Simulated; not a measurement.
# Te2W2, a composed functional: a self-consistent calculation at fixed positions

Program: an electronic-structure code (development build), plane waves with its own PAW datasets. The cell is a known structure type with other elements put in, at an estimated volume. It was generated, and needn't be a real material.

## Input

Lengths are in Å, energies in eV and positions fractional. Keys for the starting density, mixing and convergence are left out.

```yaml
crystal:
  lattice:
    - [3.87634508, 0.0, 0.0]
    - [-1.93817304, 3.35701342, 0.0]
    - [0.0, 0.0, 6.46023895]
  atoms:
    - { symbol: Te, position: [0.3333, 0.6667, 0.25] }
    - { symbol: Te, position: [0.6666, 0.3333, 0.75] }
    - { symbol: W, position: [0.0, 0.0, 0.0] }
    - { symbol: W, position: [0.0, 0.0, 0.5] }
kpoints:
  mp_grid: { grid: [5, 5, 3], shift: [0.0, 0.0, 0.0] }
magnetization:
  spin_polarized: false
scf:
  occupations: { method: fermi_dirac, width: 0.05 }
  lower_state_search: "off"
hamiltonian:
  pseudopotentials: { kind: paw }
  xc: { exchange: r2scan, correlation: pbesol }
basis:
  ecutwfc: 500
```

## Result

- Free energy: -34823.7785 eV per cell, -8705.9446 eV per atom (its zero depends on the PAW datasets)
- Energy extrapolated to zero smearing: -34823.7531 eV per cell
- Valence electrons: 60
- k-points at the start of the run: 18
- Spin: not polarised

Electrons near each atom are the smooth valence density's integral over a sphere (radii in Å: Te 1.40, W 1.40). The spheres may overlap, only waves up to 11 Å⁻¹ are summed, and the values aren't ionic charges.

| Atom | Electrons |
|---|---|
| Te 1 | 14.43 |
| Te 2 | 14.43 |
| W 3 | 12.45 |
| W 4 | 12.45 |

Long-wave Fourier components of the smooth valence density, as its integral over the cell times exp(-iG·r), in electrons:

| h k l | d, Å | Re | Im |
|---|---|---|---|
| 0 1 0 | 3.357 | 6.30 | 0.00 |
| 1 -1 0 | 3.357 | 6.29 | 0.00 |
| 1 0 0 | 3.357 | 6.29 | 0.00 |
| 0 0 2 | 3.230 | -3.93 | 0.00 |
| 0 1 1 | 2.979 | 16.1 | 0.00 |
| 0 1 -1 | 2.979 | -16.1 | 0.00 |
| 1 -1 1 | 2.979 | 16.1 | 0.01 |
| 1 -1 -1 | 2.979 | -16.1 | -0.01 |
| 1 0 1 | 2.979 | -16.1 | -0.01 |
| 1 0 -1 | 2.979 | 16.1 | 0.01 |
| 0 1 2 | 2.328 | 17.6 | 0.00 |
| 0 1 -2 | 2.328 | 17.6 | 0.00 |
| 1 -1 2 | 2.328 | 17.6 | 0.00 |
| 1 -1 -2 | 2.328 | 17.6 | 0.00 |

This state isn't known to be the ground state.
